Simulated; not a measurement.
# NaSrO2, r2SCAN: a self-consistent calculation at fixed positions

Program: an electronic-structure code (development build), plane waves with its own PAW datasets. The cell is a known structure type with other elements put in, then strained and with its atoms displaced. It was generated, and needn't be a real material.

## Input

Lengths are in Å, energies in eV and positions fractional. Keys for the starting density, mixing and convergence are left out.

```yaml
crystal:
  lattice:
    - [0.889446, -3.188649, -0.012664]
    - [0.016378, 1.713052, -2.820356]
    - [5.30781, 3.215959, -0.00623]
  atoms:
    - { symbol: Na, position: [0.003462, 0.995746, 0.005389] }
    - { symbol: Sr, position: [0.487977, 0.494188, 0.477984] }
    - { symbol: O, position: [0.236762, 0.751909, 0.672954] }
    - { symbol: O, position: [0.794035, 0.249549, 0.333378] }
kpoints:
  mp_grid: { grid: [6, 6, 3], shift: [0.5, 0.0, 0.0] }
magnetization:
  spin_polarized: false
scf:
  occupations: { method: fermi_dirac }
  lower_state_search: "off"
hamiltonian:
  pseudopotentials: { kind: paw }
  xc: r2scan
basis:
  ecutwfc: 500
```

## Result

- Free energy: -6179.8856 eV per cell, -1544.9714 eV per atom (its zero depends on the PAW datasets)
- Energy extrapolated to zero smearing: -6179.8104 eV per cell
- Valence electrons: 31
- k-points at the start of the run: 54
- Spin: not polarised

Electrons near each atom are the smooth valence density's integral over a sphere (radii in Å: Na 1.40, Sr 1.40, O 0.95). The spheres may overlap, only waves up to 11 Å⁻¹ are summed, and the values aren't ionic charges.

| Atom | Electrons |
|---|---|
| Na 1 | 8.22 |
| Sr 2 | 8.93 |
| O 3 | 5.62 |
| O 4 | 5.75 |

Long-wave Fourier components of the smooth valence density, as its integral over the cell times exp(-iG·r), in electrons:

| h k l | d, Å | Re | Im |
|---|---|---|---|
| 0 0 1 | 5.892 | -5.38 | -1.23 |
| 0 0 2 | 2.946 | 6.18 | 1.06 |
| 1 0 0 | 2.839 | 3.67 | -0.57 |
| 0 1 0 | 2.826 | 2.14 | -0.02 |
| 1 -1 -1 | 2.825 | 4.88 | 0.11 |
| 1 0 -1 | 2.734 | 2.52 | 0.42 |
| 0 1 1 | 2.733 | 3.07 | 0.87 |
| 1 -1 0 | 2.713 | 2.21 | 0.63 |
| 1 0 1 | 2.411 | 15.3 | -0.31 |
| 1 -1 -2 | 2.408 | 14.7 | -0.97 |
| 0 1 -1 | 2.396 | 16.0 | 0.11 |
| 0 1 2 | 2.236 | 8.74 | -1.41 |
| 1 0 -2 | 2.230 | 7.92 | 0.55 |
| 1 -1 1 | 2.214 | 7.16 | -1.44 |

This state isn't known to be the ground state.
